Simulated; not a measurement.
# CaTe, r2SCAN: a self-consistent calculation at fixed positions

Program: an electronic-structure code (development build), plane waves with its own PAW datasets. The cell matches entry 1010881 of the Crystallography Open Database, at 0.999 times its volume per atom.

## Input

Lengths are in Å, energies in eV and positions fractional. Keys for the starting density, mixing and convergence are left out.

```yaml
crystal:
  lattice:
    - [0.0, 3.171648, 3.171648]
    - [3.171648, 0.0, 3.171648]
    - [3.171648, 3.171648, 0.0]
  atoms:
    - { symbol: Ca, position: [0.0, 0.0, 0.0] }
    - { symbol: Te, position: [0.5, 0.5, 0.5] }
kpoints:
  mp_grid: { grid: [5, 5, 5], shift: [0.0, 0.0, 0.0] }
magnetization:
  spin_polarized: false
scf:
  occupations: { method: gaussian, width: 0.0879 }
  lower_state_search: "off"
hamiltonian:
  pseudopotentials: { kind: paw }
  xc: r2scan
basis:
  ecutwfc: 500
```

## Result

- Free energy: -8820.3405 eV per cell, -4410.1703 eV per atom (its zero depends on the PAW datasets)
- Energy extrapolated to zero smearing: -8820.3405 eV per cell
- Valence electrons: 26
- k-points at the start of the run: 10
- Spin: not polarised

Electrons near each atom are the smooth valence density's integral over a sphere (radii in Å: Ca 1.40, Te 1.40). The spheres may overlap, only waves up to 11 Å⁻¹ are summed, and the values aren't ionic charges.

| Atom | Electrons |
|---|---|
| Ca 1 | 8.36 |
| Te 2 | 14.28 |

Long-wave Fourier components of the smooth valence density, as its integral over the cell times exp(-iG·r), in electrons:

| h k l | d, Å | Re | Im |
|---|---|---|---|
| 0 0 1 | 3.662 | -4.62 | 0.00 |
| 0 1 0 | 3.662 | -4.62 | 0.00 |
| 1 0 0 | 3.662 | -4.62 | 0.00 |
| 1 1 1 | 3.662 | -4.62 | 0.00 |
| 0 1 1 | 3.172 | 15.7 | 0.00 |
| 1 0 1 | 3.172 | 15.7 | 0.00 |
| 1 1 0 | 3.172 | 15.7 | 0.00 |
| 0 1 -1 | 2.243 | 11.1 | 0.00 |
| 1 0 -1 | 2.243 | 11.1 | 0.00 |
| 1 1 2 | 2.243 | 11.1 | 0.00 |
| 1 -1 0 | 2.243 | 11.1 | 0.00 |
| 1 2 1 | 2.243 | 11.1 | 0.00 |
| 2 1 1 | 2.243 | 11.1 | 0.00 |
| 0 1 2 | 1.913 | -2.18 | 0.00 |

This state isn't known to be the ground state.
